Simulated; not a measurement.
# VSb, LDA: a self-consistent calculation at fixed positions

Program: an electronic-structure code (development build), plane waves with its own PAW datasets. The cell is a crystal's, with a point defect. It was generated, and needn't be a real material.

## Input

Lengths are in Å, energies in eV and positions fractional. Keys for the starting density, mixing and convergence are left out.

```yaml
crystal:
  lattice:
    - [0.00981, 2.935449, 3.017103]
    - [2.920001, 0.027555, 2.999358]
    - [2.894766, 2.892469, 0.05279]
  atoms:
    - { symbol: V, position: [0.114168, 0.942649, 0.008866] }
    - { symbol: Sb, position: [0.441199, 0.513434, 0.573551] }
kpoints:
  mp_grid: { grid: [5, 5, 5], shift: [0.0, 0.5, 0.5] }
magnetization:
  spin_polarized: false
scf:
  occupations: { method: fermi_dirac }
  lower_state_search: "off"
hamiltonian:
  pseudopotentials: { kind: paw }
  xc: lda
basis:
  ecutwfc: 420
```

## Result

- Free energy: -9194.4510 eV per cell, -4597.2255 eV per atom (its zero depends on the PAW datasets)
- Energy extrapolated to zero smearing: -9194.3630 eV per cell
- Valence electrons: 28
- k-points at the start of the run: 63
- Spin: not polarised

Electrons near each atom are the smooth valence density's integral over a sphere (radii in Å: V 1.40, Sb 1.40). The spheres may overlap, only waves up to 11 Å⁻¹ are summed, and the values aren't ionic charges.

| Atom | Electrons |
|---|---|
| V 1 | 11.92 |
| Sb 2 | 13.25 |

Long-wave Fourier components of the smooth valence density, as its integral over the cell times exp(-iG·r), in electrons:

| h k l | d, Å | Re | Im |
|---|---|---|---|
| 1 1 1 | 3.414 | -1.42 | -1.91 |
| 1 0 0 | 3.400 | -2.39 | -9.60 |
| 0 1 0 | 3.373 | -1.34 | 4.04 |
| 0 0 1 | 3.334 | 0.24 | 3.86 |
| 1 1 0 | 2.981 | 16.2 | -0.44 |
| 0 1 1 | 2.902 | 15.0 | -2.00 |
| 1 0 1 | 2.900 | 14.3 | -6.46 |
| 2 1 1 | 2.104 | 8.69 | -4.34 |
| 1 2 1 | 2.092 | 11.9 | -1.90 |
| 1 0 -1 | 2.067 | 8.82 | 0.79 |
| 1 -1 0 | 2.057 | 8.22 | -2.61 |
| 0 1 -1 | 2.054 | 11.0 | 4.61 |
| 1 1 2 | 2.046 | 10.0 | -6.20 |
| 2 2 1 | 1.806 | -1.41 | -4.05 |

This state isn't known to be the ground state.
